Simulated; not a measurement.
# Mn2C2O6, PBE +U: a self-consistent calculation at fixed positions

Program: an electronic-structure code (development build), plane waves with its own PAW datasets. The cell matches entry 1548822 of the Crystallography Open Database, at 1.013 times its volume per atom.

## Input

Lengths are in Å, energies in eV and positions fractional. Keys for the starting density, mixing and convergence are left out.

```yaml
crystal:
  lattice:
    - [2.39677305, 1.38378116, 5.23644444]
    - [-2.39677305, 1.38378116, 5.23644444]
    - [0.0, -2.76755228, 5.23644444]
  atoms:
    - { symbol: Mn, position: [0.0, 0.0, 0.0], spin: 4.5 }
    - { symbol: Mn, position: [0.5, 0.5, 0.5], spin: -4.5 }
    - { symbol: C, position: [0.25, 0.25, 0.25] }
    - { symbol: C, position: [0.75, 0.75, 0.75] }
    - { symbol: O, position: [0.5195, 0.9805, 0.25] }
    - { symbol: O, position: [0.25, 0.5195, 0.9805] }
    - { symbol: O, position: [0.9805, 0.25, 0.5195] }
    - { symbol: O, position: [0.4805, 0.0195, 0.75] }
    - { symbol: O, position: [0.75, 0.4805, 0.0195] }
    - { symbol: O, position: [0.0195, 0.75, 0.4805] }
kpoints:
  mp_grid: { grid: [5, 5, 5], shift: [0.0, 0.0, 0.0] }
magnetization:
  spin_polarized: true
scf:
  occupations: { method: gaussian, width: 0.0257 }
hamiltonian:
  pseudopotentials: { kind: paw }
  xc: pbe
  hubbard:
    projectors: all-electron-ortho-atomic
    sites: [{ species: Mn, l: d, u_eff: 1.26 }]
basis:
  ecutwfc: 420
```

## Result

- Free energy: -11703.1847 eV per cell, -1170.3185 eV per atom (its zero depends on the PAW datasets)
- Energy extrapolated to zero smearing: -11703.1847 eV per cell
- Valence electrons: 74
- k-points at the start of the run: 23
- Spin: collinear
- Total spin moment of the cell: about 0.0 μB

Electrons near each atom are the smooth valence density's integral over a sphere (radii in Å: Mn 1.40, C 1.06, O 0.95). The spheres may overlap, only waves up to 11 Å⁻¹ are summed, and the values aren't ionic charges. The spin moments are the program's own, from other spheres that don't overlap.

| Atom | Electrons | Spin moment, μB |
|---|---|---|
| Mn 1 | 14.00 | 4.23 |
| Mn 2 | 14.00 | -4.23 |
| C 3 | 5.90 | 0.00 |
| C 4 | 5.90 | 0.00 |
| O 5 | 5.97 | 0.00 |
| O 6 | 5.97 | 0.00 |
| O 7 | 5.97 | 0.00 |
| O 8 | 5.97 | 0.00 |
| O 9 | 5.97 | 0.00 |
| O 10 | 5.97 | 0.00 |

Long-wave Fourier components of the smooth valence density, as its integral over the cell times exp(-iG·r), in electrons:

| h k l | d, Å | Re | Im |
|---|---|---|---|
| 0 1 1 | 3.670 | 10.5 | 0.00 |
| 1 0 1 | 3.670 | 10.5 | 0.00 |
| 1 1 0 | 3.670 | 10.5 | 0.00 |
| 1 1 2 | 2.853 | 30.3 | 0.00 |
| 1 2 1 | 2.853 | 30.3 | 0.00 |
| 2 1 1 | 2.853 | 30.3 | 0.00 |
| 2 2 2 | 2.618 | -8.86 | 0.00 |
| 1 -1 0 | 2.397 | 11.6 | 0.00 |
| 0 1 -1 | 2.397 | 11.6 | 0.00 |
| 1 0 -1 | 2.397 | 11.6 | 0.00 |
| 0 2 1 | 2.179 | 15.1 | 0.00 |
| 2 0 1 | 2.179 | -15.1 | 0.00 |
| 0 1 2 | 2.179 | -15.1 | 0.00 |
| 1 0 2 | 2.179 | 15.1 | 0.00 |

This state isn't known to be the ground state.
